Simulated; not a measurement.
# PtNa2Br6, PBE: a self-consistent calculation at fixed positions

Program: an electronic-structure code (development build), plane waves with its own PAW datasets. The cell is a known structure type with other elements put in, then strained and with its atoms displaced. It was generated, and needn't be a real material.

## Input

Lengths are in Å, energies in eV and positions fractional. Keys for the starting density, mixing and convergence are left out.

```yaml
crystal:
  lattice:
    - [0.010553, 5.014547, 5.101394]
    - [5.195988, -0.023879, 5.135827]
    - [5.114965, 4.967956, 0.057144]
  atoms:
    - { symbol: Pt, position: [0.018093, 0.002868, 0.968781] }
    - { symbol: Na, position: [0.253059, 0.257859, 0.239129] }
    - { symbol: Na, position: [0.747552, 0.750557, 0.748276] }
    - { symbol: Br, position: [0.768794, 0.255769, 0.235938] }
    - { symbol: Br, position: [0.220339, 0.76674, 0.237109] }
    - { symbol: Br, position: [0.242036, 0.763941, 0.767621] }
    - { symbol: Br, position: [0.777696, 0.262426, 0.734058] }
    - { symbol: Br, position: [0.251783, 0.239182, 0.763496] }
    - { symbol: Br, position: [0.770871, 0.754534, 0.233252] }
kpoints:
  mp_grid: { grid: [3, 3, 3], shift: [0.0, 0.0, 0.5] }
magnetization:
  spin_polarized: false
scf:
  occupations: { method: fermi_dirac }
  lower_state_search: "off"
hamiltonian:
  pseudopotentials: { kind: paw }
  xc: pbe
basis:
  ecutwfc: 420
```

## Result

- Free energy: -32201.4575 eV per cell, -3577.9397 eV per atom (its zero depends on the PAW datasets)
- Energy extrapolated to zero smearing: -32201.4566 eV per cell
- Valence electrons: 78
- k-points at the start of the run: 14
- Spin: not polarised

Electrons near each atom are the smooth valence density's integral over a sphere (radii in Å: Pt 1.40, Na 1.40, Br 1.40). The spheres may overlap, only waves up to 11 Å⁻¹ are summed, and the values aren't ionic charges.

| Atom | Electrons |
|---|---|
| Pt 1 | 17.28 |
| Na 2 | 8.06 |
| Na 3 | 8.06 |
| Br 4 | 6.02 |
| Br 5 | 6.18 |
| Br 6 | 6.26 |
| Br 7 | 6.17 |
| Br 8 | 6.13 |
| Br 9 | 6.07 |

Long-wave Fourier components of the smooth valence density, as its integral over the cell times exp(-iG·r), in electrons:

| h k l | d, Å | Re | Im |
|---|---|---|---|
| 0 1 0 | 5.918 | 16.1 | -0.33 |
| 1 1 1 | 5.882 | 18.0 | 0.89 |
| 1 0 0 | 5.867 | 18.7 | -1.74 |
| 0 0 1 | 5.795 | 17.6 | 2.91 |
| 0 1 1 | 5.149 | 9.54 | 3.50 |
| 1 1 0 | 5.089 | 9.30 | -2.84 |
| 1 0 1 | 5.003 | 9.51 | -1.43 |
| 1 2 1 | 3.653 | 18.7 | 1.21 |
| 1 -1 0 | 3.613 | 18.8 | -2.46 |
| 1 0 -1 | 3.588 | 18.1 | -4.20 |
| 2 1 1 | 3.576 | 19.0 | -0.72 |
| 1 1 2 | 3.563 | 18.4 | 3.86 |
| 0 1 -1 | 3.559 | 18.4 | -2.63 |
| 0 2 1 | 3.120 | 10.6 | 1.85 |

This state isn't known to be the ground state.
